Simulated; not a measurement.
# Se2GdCs, a composed functional: a self-consistent calculation at fixed positions

Program: an electronic-structure code (development build), plane waves with its own PAW datasets. The cell is a known structure type with other elements put in, then strained and with its atoms displaced. It was generated, and needn't be a real material.

## Input

Lengths are in Å, energies in eV and positions fractional. Keys for the starting density, mixing and convergence are left out.

```yaml
crystal:
  lattice:
    - [4.414581, 0.130693, 0.056884]
    - [-2.094107, 3.632551, -0.093832]
    - [-2.063808, 1.02691, 8.065366]
  atoms:
    - { symbol: Se, position: [0.215907, 0.763405, 0.707426] }
    - { symbol: Se, position: [0.768714, 0.232182, 0.300194] }
    - { symbol: Gd, position: [0.499961, 0.504369, 0.497748] }
    - { symbol: Cs, position: [0.017649, 0.022659, 0.004103] }
kpoints:
  mp_grid: { grid: [5, 5, 3], shift: [0.0, 0.5, 0.5] }
magnetization:
  spin_polarized: false
scf:
  occupations: { method: fermi_dirac }
hamiltonian:
  pseudopotentials: { kind: paw }
  xc: { exchange: r2scan, correlation: pbesol }
basis:
  ecutwfc: 500
```

## Result

- Free energy: -26021.3293 eV per cell, -6505.3323 eV per atom (its zero depends on the PAW datasets)
- Energy extrapolated to zero smearing: -26021.2606 eV per cell
- Valence electrons: 59
- k-points at the start of the run: 38
- Spin: not polarised

Electrons near each atom are the smooth valence density's integral over a sphere (radii in Å: Se 1.40, Gd 1.40, Cs 1.40). The spheres may overlap, only waves up to 11 Å⁻¹ are summed, and the values aren't ionic charges.

| Atom | Electrons |
|---|---|
| Se 1 | 15.10 |
| Se 2 | 15.14 |
| Gd 3 | 15.63 |
| Cs 4 | 6.72 |

Long-wave Fourier components of the smooth valence density, as its integral over the cell times exp(-iG·r), in electrons:

| h k l | d, Å | Re | Im |
|---|---|---|---|
| 0 0 1 | 8.110 | -17.5 | -0.20 |
| 0 0 2 | 4.055 | -4.04 | 1.15 |
| 1 0 0 | 3.844 | -3.81 | -0.28 |
| 1 0 -1 | 3.699 | -8.13 | -2.31 |
| 0 1 0 | 3.669 | -5.48 | -0.24 |
| 1 -1 -1 | 3.623 | -7.15 | 0.11 |
| 1 -1 0 | 3.569 | -7.53 | -0.35 |
| 0 1 1 | 3.497 | -8.01 | -0.57 |
| 1 0 1 | 3.285 | 35.6 | 0.18 |
| 0 1 -1 | 3.207 | 35.5 | -0.05 |
| 1 -1 -2 | 3.097 | 35.1 | 2.01 |
| 1 0 -2 | 3.030 | 1.41 | 0.98 |
| 1 -1 1 | 2.998 | 4.04 | -0.29 |
| 0 1 2 | 2.891 | 2.50 | -0.88 |

This state isn't known to be the ground state.
